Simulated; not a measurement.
# GeRbI3, PBE: a self-consistent calculation at fixed positions

Program: an electronic-structure code (development build), plane waves with its own PAW datasets. The cell is strained, with displaced atoms. It was generated, and needn't be a real material.

## Input

Lengths are in Å, energies in eV and positions fractional. Keys for the starting density, mixing and convergence are left out.

```yaml
crystal:
  lattice:
    - [6.067721, -0.058179, 0.042484]
    - [-0.058179, 6.010487, -0.012562]
    - [0.042484, -0.012562, 5.978553]
  atoms:
    - { symbol: Ge, position: [0.016566, 0.02853, 0.028882] }
    - { symbol: Rb, position: [0.50375, 0.597118, 0.580944] }
    - { symbol: I, position: [0.446252, 0.937733, 0.040415] }
    - { symbol: I, position: [0.985163, 0.502627, 0.923094] }
    - { symbol: I, position: [0.982685, 0.003383, 0.473814] }
kpoints:
  mp_grid: { grid: [3, 3, 3], shift: [0.5, 0.5, 0.0] }
magnetization:
  spin_polarized: false
scf:
  occupations: { method: fermi_dirac }
  lower_state_search: "off"
hamiltonian:
  pseudopotentials: { kind: paw }
  xc: pbe
basis:
  ecutwfc: 420
```

## Result

- Free energy: -30104.7285 eV per cell, -6020.9457 eV per atom (its zero depends on the PAW datasets)
- Energy extrapolated to zero smearing: -30104.7284 eV per cell
- Valence electrons: 74
- k-points at the start of the run: 14
- Spin: not polarised

Electrons near each atom are the smooth valence density's integral over a sphere (radii in Å: Ge 1.40, Rb 1.40, I 1.40). The spheres may overlap, only waves up to 11 Å⁻¹ are summed, and the values aren't ionic charges.

| Atom | Electrons |
|---|---|
| Ge 1 | 12.57 |
| Rb 2 | 7.44 |
| I 3 | 15.13 |
| I 4 | 15.10 |
| I 5 | 15.12 |

Long-wave Fourier components of the smooth valence density, as the integral over the cell of the density times exp(-iG·r), in electrons:

| h k l | d, Å | Re | Im |
|---|---|---|---|
| 1 0 0 | 6.066 | 20.7 | -3.01 |
| 0 1 0 | 6.010 | 20.0 | 7.40 |
| 0 0 1 | 5.978 | 18.8 | 1.96 |
| 1 -1 0 | 4.311 | 3.00 | 5.07 |
| 1 0 1 | 4.288 | 1.29 | -3.66 |
| 0 1 -1 | 4.247 | 3.26 | 15.7 |
| 0 1 1 | 4.230 | 1.50 | -15.0 |
| 1 1 0 | 4.229 | 5.78 | -15.0 |
| 1 0 -1 | 4.228 | 4.63 | -7.75 |
| 1 -1 1 | 3.518 | -26.1 | -7.77 |
| 1 -1 -1 | 3.475 | -25.3 | 0.51 |
| 1 1 1 | 3.464 | -23.4 | -14.2 |
| 1 1 -1 | 3.441 | -22.5 | -4.48 |
| 2 0 0 | 3.033 | 41.6 | 8.37 |

This state isn't known to be the ground state.
